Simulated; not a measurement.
# P2B2O8, a composed functional: a self-consistent calculation at fixed positions

Program: an electronic-structure code (development build), plane waves with its own PAW datasets. The cell is strained, with displaced atoms. It was generated, and needn't be a real material.

## Input

Lengths are in Å, energies in eV and positions fractional. Keys for the starting density, mixing and convergence are left out.

```yaml
crystal:
  lattice:
    - [-2.135985, 6.519363, 3.336366]
    - [4.358174, 0.026124, 0.005111]
    - [2.188232, 2.174694, -3.305358]
  atoms:
    - { symbol: P, position: [0.002767, 0.011369, 0.995205] }
    - { symbol: P, position: [0.503413, 0.005742, 0.491286] }
    - { symbol: B, position: [0.381551, 0.249269, 0.850873] }
    - { symbol: B, position: [0.88325, 0.235598, 0.395329] }
    - { symbol: O, position: [0.201385, 0.238821, 0.97462] }
    - { symbol: O, position: [0.701779, 0.305864, 0.408317] }
    - { symbol: O, position: [0.355981, 0.105222, 0.66947] }
    - { symbol: O, position: [0.869918, 0.105609, 0.110384] }
    - { symbol: O, position: [0.452881, 0.008035, 0.190799] }
    - { symbol: O, position: [0.950062, 0.990337, 0.699693] }
    - { symbol: O, position: [0.024661, 0.622676, 0.217917] }
    - { symbol: O, position: [0.52036, 0.629696, 0.718011] }
kpoints:
  mp_grid: { grid: [3, 5, 5], shift: [0.0, 0.5, 0.5] }
magnetization:
  spin_polarized: false
scf:
  occupations: { method: fermi_dirac }
  lower_state_search: "off"
hamiltonian:
  pseudopotentials: { kind: paw }
  xc: { exchange: r2scan, correlation: pbesol }
basis:
  ecutwfc: 500
```

## Result

- Free energy: -6402.7861 eV per cell, -533.5655 eV per atom (its zero depends on the PAW datasets)
- Energy extrapolated to zero smearing: -6402.7861 eV per cell
- Valence electrons: 64
- k-points at the start of the run: 38
- Spin: not polarised

Electrons near each atom are the smooth valence density's integral over a sphere (radii in Å: P 1.39, B 1.15, O 0.95). The spheres may overlap, only waves up to 11 Å⁻¹ are summed, and the values aren't ionic charges.

| Atom | Electrons |
|---|---|
| P 1 | 11.18 |
| P 2 | 9.80 |
| B 3 | 5.50 |
| B 4 | 4.24 |
| O 5 | 6.08 |
| O 6 | 5.97 |
| O 7 | 6.17 |
| O 8 | 6.16 |
| O 9 | 6.21 |
| O 10 | 6.23 |
| O 11 | 6.04 |
| O 12 | 6.09 |

Long-wave Fourier components of the smooth valence density, as its integral over the cell times exp(-iG·r), in electrons:

| h k l | d, Å | Re | Im |
|---|---|---|---|
| 1 0 0 | 7.295 | 0.41 | -0.41 |
| 0 0 1 | 3.929 | 2.31 | -0.48 |
| 0 1 1 | 3.749 | 1.71 | 0.13 |
| 1 -1 0 | 3.720 | 1.37 | -1.91 |
| 2 0 0 | 3.647 | 12.4 | 9.58 |
| 0 1 0 | 3.646 | 13.7 | -11.6 |
| 1 -1 -1 | 3.638 | 10.5 | -14.5 |
| 1 0 1 | 3.623 | 14.5 | -12.5 |
| 1 0 -1 | 3.316 | 1.88 | -0.79 |
| 1 1 1 | 3.096 | 0.67 | 3.73 |
| 2 -1 0 | 3.059 | -0.08 | 0.76 |
| 1 1 0 | 2.938 | 0.15 | -1.72 |
| 2 -1 -1 | 2.917 | -0.62 | 2.57 |
| 2 0 1 | 2.827 | -2.60 | 1.44 |

This state isn't known to be the ground state.
